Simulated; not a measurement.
# PbF6ZnZr4Pd2, PBE: a self-consistent calculation at fixed positions

Program: an electronic-structure code (development build), plane waves with its own PAW datasets. The cell is a stack of two films. It was generated, and needn't be a real material.

## Input

Lengths are in Å, energies in eV and positions fractional. Keys for the starting density, mixing and convergence are left out.

```yaml
crystal:
  lattice:
    - [5.374666, -0.068887, 0.052593]
    - [2.05935, -5.286377, 0.019255]
    - [0.09156, 0.000452, 9.527377]
  atoms:
    - { symbol: Pb, position: [0.957282, 0.797049, 0.415654] }
    - { symbol: F, position: [0.930971, 0.125226, 0.300783] }
    - { symbol: F, position: [0.435706, 0.223966, 0.152645] }
    - { symbol: F, position: [0.877152, 0.304684, 0.029147] }
    - { symbol: F, position: [0.341025, 0.746543, 0.088764] }
    - { symbol: F, position: [0.849169, 0.643625, 0.237069] }
    - { symbol: F, position: [0.403057, 0.570845, 0.362733] }
    - { symbol: Zn, position: [0.636361, 0.43664, 0.194682] }
    - { symbol: Zr, position: [0.668866, 0.753223, 0.638925] }
    - { symbol: Zr, position: [0.547246, 0.278035, 0.877552] }
    - { symbol: Zr, position: [0.540566, 0.279927, 0.484456] }
    - { symbol: Zr, position: [0.065932, 0.147483, 0.721986] }
    - { symbol: Pd, position: [0.403277, 0.812842, 0.915037] }
    - { symbol: Pd, position: [0.210409, 0.614794, 0.679632] }
kpoints:
  mp_grid: { grid: [4, 4, 2], shift: [0.5, 0.5, 0.0] }
magnetization:
  spin_polarized: false
scf:
  occupations: { method: fermi_dirac }
  lower_state_search: "off"
hamiltonian:
  pseudopotentials: { kind: paw }
  xc: pbe
basis:
  ecutwfc: 420
```

## Result

- Free energy: -50754.4580 eV per cell, -3625.3184 eV per atom (its zero depends on the PAW datasets)
- Energy extrapolated to zero smearing: -50754.3183 eV per cell
- Valence electrons: 152
- k-points at the start of the run: 16
- Spin: not polarised

Electrons near each atom are the smooth valence density's integral over a sphere (radii in Å: Pb 1.40, F 0.96, Zn 1.40, Zr 1.40, Pd 1.40). The spheres may overlap, only waves up to 11 Å⁻¹ are summed, and the values aren't ionic charges.

| Atom | Electrons |
|---|---|
| Pb 1 | 12.21 |
| F 2 | 6.70 |
| F 3 | 6.65 |
| F 4 | 6.66 |
| F 5 | 6.82 |
| F 6 | 6.72 |
| F 7 | 6.81 |
| Zn 8 | 11.75 |
| Zr 9 | 10.03 |
| Zr 10 | 9.79 |
| Zr 11 | 10.13 |
| Zr 12 | 9.91 |
| Pd 13 | 17.79 |
| Pd 14 | 17.43 |

Long-wave Fourier components of the smooth valence density, as its integral over the cell times exp(-iG·r), in electrons:

| h k l | d, Å | Re | Im |
|---|---|---|---|
| 0 0 1 | 9.526 | -1.41 | 3.86 |
| 0 1 0 | 5.260 | -16.0 | 12.1 |
| 1 0 0 | 4.982 | -18.7 | -2.91 |
| 0 0 2 | 4.763 | -11.9 | -2.68 |
| 0 1 -1 | 4.605 | 13.2 | -16.0 |
| 0 1 1 | 4.604 | -5.69 | -0.43 |
| 1 1 0 | 4.573 | 31.0 | 2.27 |
| 1 0 1 | 4.448 | 3.74 | -6.80 |
| 1 0 -1 | 4.383 | -40.8 | -3.39 |
| 1 1 1 | 4.149 | 7.40 | -37.2 |
| 1 1 -1 | 4.097 | 2.04 | -24.0 |
| 0 1 -2 | 3.531 | 11.7 | -12.1 |
| 0 1 2 | 3.530 | 7.80 | 16.3 |
| 1 0 2 | 3.475 | -13.5 | -3.21 |

This state isn't known to be the ground state.
